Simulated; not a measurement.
# Tl2Br2, PBEsol: a self-consistent calculation at fixed positions

Program: an electronic-structure code (development build), plane waves with its own PAW datasets. The cell is a known structure type with other elements put in, at an estimated volume, with no exact symmetry. It was generated, and needn't be a real material.

## Input

Lengths are in Å, energies in eV and positions fractional. Keys for the starting density, mixing and convergence are left out.

```yaml
crystal:
  lattice:
    - [4.02662479, -0.0616361, -3.97578108]
    - [-0.04131089, 4.00303249, 0.02032421]
    - [4.03800325, -0.02098667, 3.98715954]
  atoms:
    - { symbol: Tl, position: [0.992932, 0.976093, 0.973498] }
    - { symbol: Tl, position: [0.482257, 0.001014, 0.518138] }
    - { symbol: Br, position: [0.993362, 0.4865, 0.506603] }
    - { symbol: Br, position: [0.506957, 0.491189, 0.002093] }
kpoints:
  mp_grid: { grid: [3, 5, 3], shift: [0.5, 0.5, 0.5] }
magnetization:
  spin_polarized: false
scf:
  occupations: { method: fermi_dirac, width: 0.054 }
  lower_state_search: "off"
hamiltonian:
  pseudopotentials: { kind: paw }
  xc: pbesol
basis:
  ecutwfc: 420
```

## Result

- Free energy: -28067.3254 eV per cell, -7016.8313 eV per atom (its zero depends on the PAW datasets)
- Energy extrapolated to zero smearing: -28067.3254 eV per cell
- Valence electrons: 40
- k-points at the start of the run: 23
- Spin: not polarised

Electrons near each atom are the smooth valence density's integral over a sphere (radii in Å: Tl 1.40, Br 1.40). The spheres may overlap, only waves up to 11 Å⁻¹ are summed, and the values aren't ionic charges.

| Atom | Electrons |
|---|---|
| Tl 1 | 11.11 |
| Tl 2 | 11.11 |
| Br 3 | 6.01 |
| Br 4 | 6.00 |

Long-wave Fourier components of the smooth valence density, as its integral over the cell times exp(-iG·r), in electrons:

| h k l | d, Å | Re | Im |
|---|---|---|---|
| 0 0 1 | 5.674 | -0.07 | 3.09 |
| 1 0 0 | 5.657 | 0.06 | -0.23 |
| 1 0 1 | 4.032 | 8.79 | 2.07 |
| 0 1 0 | 4.002 | 8.88 | 0.66 |
| 1 0 -1 | 3.981 | 8.67 | 0.67 |
| 1 -1 0 | 3.301 | 0.00 | -1.88 |
| 0 1 -1 | 3.282 | 0.02 | -0.73 |
| 0 1 1 | 3.260 | -0.32 | 3.22 |
| 1 1 0 | 3.234 | -0.07 | 0.27 |
| 1 -1 1 | 2.870 | 18.4 | -0.10 |
| 1 -1 -1 | 2.837 | 17.7 | -0.48 |
| 0 0 2 | 2.837 | 17.6 | 0.37 |
| 2 0 0 | 2.829 | 17.8 | 1.98 |
| 1 1 1 | 2.812 | 17.4 | 2.41 |

This state isn't known to be the ground state.
